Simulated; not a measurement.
# TlY, PBE with spin-orbit coupling: a self-consistent calculation at fixed positions

Program: an electronic-structure code (development build), plane waves with its own PAW datasets. The cell is a known structure type with other elements put in, at an estimated volume. It was generated, and needn't be a real material.

## Input

Lengths are in Å, energies in eV and positions fractional. Keys for the starting density, mixing and convergence are left out.

```yaml
crystal:
  lattice:
    - [3.793817, 0.0, 0.0]
    - [0.0, 3.793817, 0.0]
    - [0.0, 0.0, 3.793817]
  atoms:
    - { symbol: Tl, position: [0.5, 0.5, 0.5] }
    - { symbol: "Y", position: [0.0, 0.0, 0.0] }
kpoints:
  mp_grid: { grid: [5, 5, 5], shift: [0.0, 0.0, 0.0] }
magnetization:
  noncollinear: true
  spin_orbit: true
scf:
  occupations: { method: methfessel_paxton, width: 0.0419 }
hamiltonian:
  pseudopotentials: { kind: paw_fr }
  xc: pbe
basis:
  ecutwfc: 420
```

## Result

- Free energy: -15330.2501 eV per cell, -7665.1250 eV per atom (its zero depends on the PAW datasets)
- Energy extrapolated to zero smearing: -15330.2502 eV per cell
- Valence electrons: 24
- k-points at the start of the run: 10
- Spin: spinor wavefunctions, with every site's spin moment under 0.01 μB

Electrons near each atom are the smooth valence density's integral over a sphere (radii in Å: Tl 1.40, Y 1.40). The spheres may overlap, only waves up to 11 Å⁻¹ are summed, and the values aren't ionic charges.

| Atom | Electrons |
|---|---|
| Tl 1 | 11.44 |
| Y 2 | 8.80 |

Long-wave Fourier components of the smooth valence density, as its integral over the cell times exp(-iG·r), in electrons:

| h k l | d, Å | Re | Im |
|---|---|---|---|
| 0 0 1 | 3.794 | -2.06 | 0.00 |
| 0 1 0 | 3.794 | -2.06 | 0.00 |
| 1 0 0 | 3.794 | -2.06 | 0.00 |
| 0 1 1 | 2.683 | 10.5 | 0.00 |
| 0 1 -1 | 2.683 | 10.5 | 0.00 |
| 1 0 1 | 2.683 | 10.5 | 0.00 |
| 1 0 -1 | 2.683 | 10.5 | 0.00 |
| 1 1 0 | 2.683 | 10.5 | 0.00 |
| 1 -1 0 | 2.683 | 10.5 | 0.00 |
| 1 1 1 | 2.190 | -0.95 | 0.00 |
| 1 1 -1 | 2.190 | -0.95 | 0.00 |
| 1 -1 1 | 2.190 | -0.95 | 0.00 |
| 1 -1 -1 | 2.190 | -0.95 | 0.00 |
| 0 0 2 | 1.897 | 5.92 | 0.00 |

This state isn't known to be the ground state.
